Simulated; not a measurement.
# La2Ba6Co2, r2SCAN: a self-consistent calculation at fixed positions

Program: an electronic-structure code (development build), plane waves with its own PAW datasets. The cell is a known structure type with other elements put in, at an estimated volume. It was generated, and needn't be a real material.

## Input

Lengths are in Å, energies in eV and positions fractional. Keys for the starting density, mixing and convergence are left out.

```yaml
crystal:
  lattice:
    - [7.148612, 0.0, 0.0]
    - [3.466801, 6.251716, 0.0]
    - [3.466801, 2.041696, 5.908927]
  atoms:
    - { symbol: La, position: [0.25, 0.25, 0.25] }
    - { symbol: La, position: [0.75, 0.75, 0.75] }
    - { symbol: Ba, position: [0.1978, 0.3021, 0.75] }
    - { symbol: Ba, position: [0.75, 0.1978, 0.3021] }
    - { symbol: Ba, position: [0.3021, 0.75, 0.1978] }
    - { symbol: Ba, position: [0.8022, 0.6979, 0.25] }
    - { symbol: Ba, position: [0.25, 0.8022, 0.6979] }
    - { symbol: Ba, position: [0.6979, 0.25, 0.8022] }
    - { symbol: Co, position: [0.0, 0.0, 0.0] }
    - { symbol: Co, position: [0.5, 0.5, 0.5] }
kpoints:
  mp_grid: { grid: [3, 3, 3], shift: [0.5, 0.5, 0.5] }
magnetization:
  spin_polarized: false
scf:
  occupations: { method: fermi_dirac, width: 0.0195 }
  lower_state_search: "off"
hamiltonian:
  pseudopotentials: { kind: paw }
  xc: r2scan
basis:
  ecutwfc: 500
```

## Result

- Free energy: -58568.2581 eV per cell, -5856.8258 eV per atom (its zero depends on the PAW datasets)
- Energy extrapolated to zero smearing: -58568.2496 eV per cell
- Valence electrons: 116
- k-points at the start of the run: 6
- Spin: not polarised

Electrons near each atom are the smooth valence density's integral over a sphere (radii in Å: La 1.40, Ba 1.40, Co 1.39). The spheres may overlap, only waves up to 11 Å⁻¹ are summed, and the values aren't ionic charges.

| Atom | Electrons |
|---|---|
| La 1 | 8.43 |
| La 2 | 8.43 |
| Ba 3 | 7.73 |
| Ba 4 | 7.73 |
| Ba 5 | 7.73 |
| Ba 6 | 7.73 |
| Ba 7 | 7.73 |
| Ba 8 | 7.73 |
| Co 9 | 17.30 |
| Co 10 | 17.30 |

Long-wave Fourier components of the smooth valence density, as its integral over the cell times exp(-iG·r), in electrons:

| h k l | d, Å | Re | Im |
|---|---|---|---|
| 1 1 1 | 5.793 | 0.03 | 0.00 |
| 0 1 1 | 5.092 | 27.6 | 0.00 |
| 1 0 1 | 5.092 | 27.6 | 0.00 |
| 1 1 0 | 5.092 | 27.6 | 0.00 |
| 0 1 -1 | 3.628 | 28.1 | 0.00 |
| 1 0 -1 | 3.628 | 28.1 | 0.00 |
| 1 -1 0 | 3.628 | 28.1 | 0.00 |
| 1 2 1 | 3.574 | 29.9 | 0.00 |
| 1 1 2 | 3.574 | 29.9 | 0.00 |
| 2 1 1 | 3.574 | 29.9 | 0.00 |
| 0 2 1 | 3.075 | -8.86 | 0.00 |
| 0 1 2 | 3.075 | 8.85 | 0.00 |
| 1 0 2 | 3.075 | -8.86 | 0.00 |
| 1 2 0 | 3.075 | 8.85 | 0.00 |

This state isn't known to be the ground state.
